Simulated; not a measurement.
# Sb4Os2, PBE with spin-orbit coupling: a self-consistent calculation at fixed positions

Program: an electronic-structure code (development build), plane waves with its own PAW datasets. The cell matches entry 1538912 of the Crystallography Open Database, at 0.994 times its volume per atom.

## Input

Lengths are in Å, energies in eV and positions fractional. Keys for the starting density, mixing and convergence are left out.

```yaml
crystal:
  lattice:
    - [5.89979279, 0.0, 0.0]
    - [0.0, 6.63926276, 0.0]
    - [0.0, 0.0, 3.18940084]
  atoms:
    - { symbol: Sb, position: [0.18, 0.36, 0.0] }
    - { symbol: Sb, position: [0.82, 0.64, 0.0] }
    - { symbol: Sb, position: [0.68, 0.14, 0.5] }
    - { symbol: Sb, position: [0.32, 0.86, 0.5] }
    - { symbol: Os, position: [0.0, 0.0, 0.0], spin: 2, spin_axis: [0.0, 0.0, 1.0] }
    - { symbol: Os, position: [0.5, 0.5, 0.5], spin: 2, spin_axis: [0.0, 0.0, 1.0] }
kpoints:
  mp_grid: { grid: [3, 3, 6], shift: [0.0, 0.0, 0.5] }
magnetization:
  noncollinear: true
  spin_orbit: true
scf:
  occupations: { method: fermi_dirac }
hamiltonian:
  pseudopotentials: { kind: paw_fr }
  xc: pbe
basis:
  ecutwfc: 420
```

## Result

- Free energy: -48774.9417 eV per cell, -8129.1569 eV per atom (its zero depends on the PAW datasets)
- Energy extrapolated to zero smearing: -48774.9359 eV per cell
- Valence electrons: 92
- k-points at the start of the run: 12
- Spin: spinor wavefunctions, with every site's spin moment under 0.01 μB

Electrons near each atom are the smooth valence density's integral over a sphere (radii in Å: Sb 1.40, Os 1.40). The spheres may overlap, only waves up to 11 Å⁻¹ are summed, and the values aren't ionic charges.

| Atom | Electrons |
|---|---|
| Sb 1 | 13.33 |
| Sb 2 | 13.33 |
| Sb 3 | 13.33 |
| Sb 4 | 13.33 |
| Os 5 | 15.04 |
| Os 6 | 15.04 |

Long-wave Fourier components of the smooth valence density, as its integral over the cell times exp(-iG·r), in electrons:

| h k l | d, Å | Re | Im |
|---|---|---|---|
| 1 1 0 | 4.410 | 12.0 | 0.00 |
| 1 -1 0 | 4.410 | 12.0 | 0.00 |
| 0 2 0 | 3.320 | 12.8 | 0.00 |
| 2 0 0 | 2.950 | -4.44 | 0.00 |
| 1 2 0 | 2.893 | 30.4 | 0.00 |
| 1 -2 0 | 2.893 | -30.4 | 0.00 |
| 0 1 1 | 2.875 | -4.39 | 0.00 |
| 0 1 -1 | 2.875 | -4.39 | 0.00 |
| 1 0 1 | 2.806 | 31.4 | 0.00 |
| 1 0 -1 | 2.806 | 31.4 | 0.00 |
| 2 1 0 | 2.696 | -19.2 | 0.00 |
| 2 -1 0 | 2.696 | 19.2 | 0.00 |
| 1 1 1 | 2.584 | -21.6 | 0.00 |
| 1 1 -1 | 2.584 | -21.6 | 0.00 |

This state isn't known to be the ground state.
